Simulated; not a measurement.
# Ru4Si4Ce2, PBE: a self-consistent calculation at fixed positions

Program: an electronic-structure code (development build), plane waves with its own PAW datasets. The cell is strained, with displaced atoms. It was generated, and needn't be a real material.

## Input

Lengths are in Å, energies in eV and positions fractional. Keys for the starting density, mixing and convergence are left out.

```yaml
crystal:
  lattice:
    - [-2.08289, 2.121573, 4.938975]
    - [4.19678, -0.017808, 0.020856]
    - [2.047274, 6.267228, -4.912535]
  atoms:
    - { symbol: Ru, position: [0.130966, 0.232692, 0.591367] }
    - { symbol: Ru, position: [0.684045, 0.346839, 0.1293] }
    - { symbol: Ru, position: [0.385903, 0.731809, 0.897227] }
    - { symbol: Ru, position: [0.860638, 0.765727, 0.368831] }
    - { symbol: Si, position: [0.044587, 0.288175, 0.328277] }
    - { symbol: Si, position: [0.587316, 0.345385, 0.842434] }
    - { symbol: Si, position: [0.437826, 0.632218, 0.178003] }
    - { symbol: Si, position: [0.897281, 0.648849, 0.650848] }
    - { symbol: Ce, position: [0.981304, 0.977164, 0.973054] }
    - { symbol: Ce, position: [0.482691, 0.980602, 0.528424] }
kpoints:
  mp_grid: { grid: [4, 5, 3], shift: [0.0, 0.0, 0.5] }
magnetization:
  spin_polarized: false
scf:
  occupations: { method: fermi_dirac }
  lower_state_search: "off"
hamiltonian:
  pseudopotentials: { kind: paw }
  xc: pbe
basis:
  ecutwfc: 420
```

## Result

- Free energy: -39213.3721 eV per cell, -3921.3372 eV per atom (its zero depends on the PAW datasets)
- Energy extrapolated to zero smearing: -39213.1833 eV per cell
- Valence electrons: 104
- k-points at the start of the run: 31
- Spin: not polarised

Electrons near each atom are the smooth valence density's integral over a sphere (radii in Å: Ru 1.40, Si 1.40, Ce 1.40). The spheres may overlap, only waves up to 11 Å⁻¹ are summed, and the values aren't ionic charges.

| Atom | Electrons |
|---|---|
| Ru 1 | 15.58 |
| Ru 2 | 15.60 |
| Ru 3 | 15.41 |
| Ru 4 | 15.74 |
| Si 5 | 4.96 |
| Si 6 | 3.91 |
| Si 7 | 3.93 |
| Si 8 | 3.86 |
| Ce 9 | 9.37 |
| Ce 10 | 9.38 |

Long-wave Fourier components of the smooth valence density, as its integral over the cell times exp(-iG·r), in electrons:

| h k l | d, Å | Re | Im |
|---|---|---|---|
| 0 0 1 | 7.705 | -0.70 | -1.56 |
| 1 0 0 | 5.198 | 2.18 | 5.30 |
| 1 0 -1 | 4.942 | -36.3 | 7.99 |
| 0 1 0 | 3.877 | 3.43 | 3.32 |
| 1 0 1 | 3.870 | 8.10 | 0.30 |
| 0 0 2 | 3.852 | 15.3 | 0.50 |
| 1 -1 -1 | 3.849 | 4.32 | 1.32 |
| 1 -1 0 | 3.695 | 7.06 | -0.08 |
| 0 1 1 | 3.683 | -7.34 | 10.1 |
| 1 0 -2 | 3.568 | -0.10 | -7.21 |
| 0 1 -1 | 3.278 | -7.35 | -1.10 |
| 1 -1 -2 | 3.237 | 6.91 | 1.20 |
| 1 -1 1 | 2.979 | -25.0 | -2.40 |
| 0 1 2 | 2.954 | -22.5 | 4.46 |

This state isn't known to be the ground state.
